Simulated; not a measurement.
# Pt4Gd2, PBE: a self-consistent calculation at fixed positions

Program: an electronic-structure code (development build), plane waves with its own PAW datasets. The cell is a known structure type with other elements put in, then strained and with its atoms displaced. It was generated, and needn't be a real material.

## Input

Lengths are in Å, energies in eV and positions fractional. Keys for the starting density, mixing and convergence are left out.

```yaml
crystal:
  lattice:
    - [-0.033006, 3.891154, 3.904081]
    - [3.826511, -0.046375, 3.91745]
    - [3.862926, 3.940937, -0.08279]
  atoms:
    - { symbol: Pt, position: [0.493567, 0.574661, 0.462597] }
    - { symbol: Pt, position: [0.032078, 0.475723, 0.515343] }
    - { symbol: Pt, position: [0.466241, 0.504832, 0.049325] }
    - { symbol: Pt, position: [0.446105, 0.090178, 0.416924] }
    - { symbol: Gd, position: [0.094514, 0.068201, 0.167939] }
    - { symbol: Gd, position: [0.82904, 0.842025, 0.888431] }
kpoints:
  mp_grid: { grid: [4, 4, 4], shift: [0.5, 0.0, 0.0] }
magnetization:
  spin_polarized: false
scf:
  occupations: { method: fermi_dirac }
  lower_state_search: "off"
hamiltonian:
  pseudopotentials: { kind: paw }
  xc: pbe
basis:
  ecutwfc: 420
```

## Result

- Free energy: -68744.4985 eV per cell, -11457.4164 eV per atom (its zero depends on the PAW datasets)
- Energy extrapolated to zero smearing: -68743.6359 eV per cell
- Valence electrons: 108
- k-points at the start of the run: 32
- Spin: not polarised

Electrons near each atom are the smooth valence density's integral over a sphere (radii in Å: Pt 1.40, Gd 1.40). The spheres may overlap, only waves up to 11 Å⁻¹ are summed, and the values aren't ionic charges.

| Atom | Electrons |
|---|---|
| Pt 1 | 17.10 |
| Pt 2 | 17.32 |
| Pt 3 | 17.41 |
| Pt 4 | 17.60 |
| Gd 5 | 15.95 |
| Gd 6 | 15.91 |

Long-wave Fourier components of the smooth valence density, as the integral over the cell of the density times exp(-iG·r), in electrons:

| h k l | d, Å | Re | Im |
|---|---|---|---|
| 0 0 1 | 4.587 | -9.63 | -16.6 |
| 0 1 0 | 4.530 | -9.07 | 2.99 |
| 1 0 0 | 4.512 | -9.75 | -6.74 |
| 1 1 1 | 4.461 | 8.37 | -4.01 |
| 1 1 0 | 3.951 | -0.45 | 0.78 |
| 1 0 1 | 3.938 | -8.10 | 18.7 |
| 0 1 1 | 3.861 | -0.01 | 2.54 |
| 0 1 -1 | 2.824 | 20.7 | 10.9 |
| 1 0 -1 | 2.786 | 18.9 | 0.21 |
| 1 1 2 | 2.758 | -16.4 | -11.9 |
| 1 -1 0 | 2.756 | 22.1 | 2.03 |
| 2 1 1 | 2.756 | -14.8 | -22.3 |
| 1 2 1 | 2.737 | -17.9 | -18.6 |
| 1 1 -1 | 2.405 | 25.7 | 12.4 |

This state isn't known to be the ground state. Spin polarisation was switched off, and a magnetic state may lie much lower.
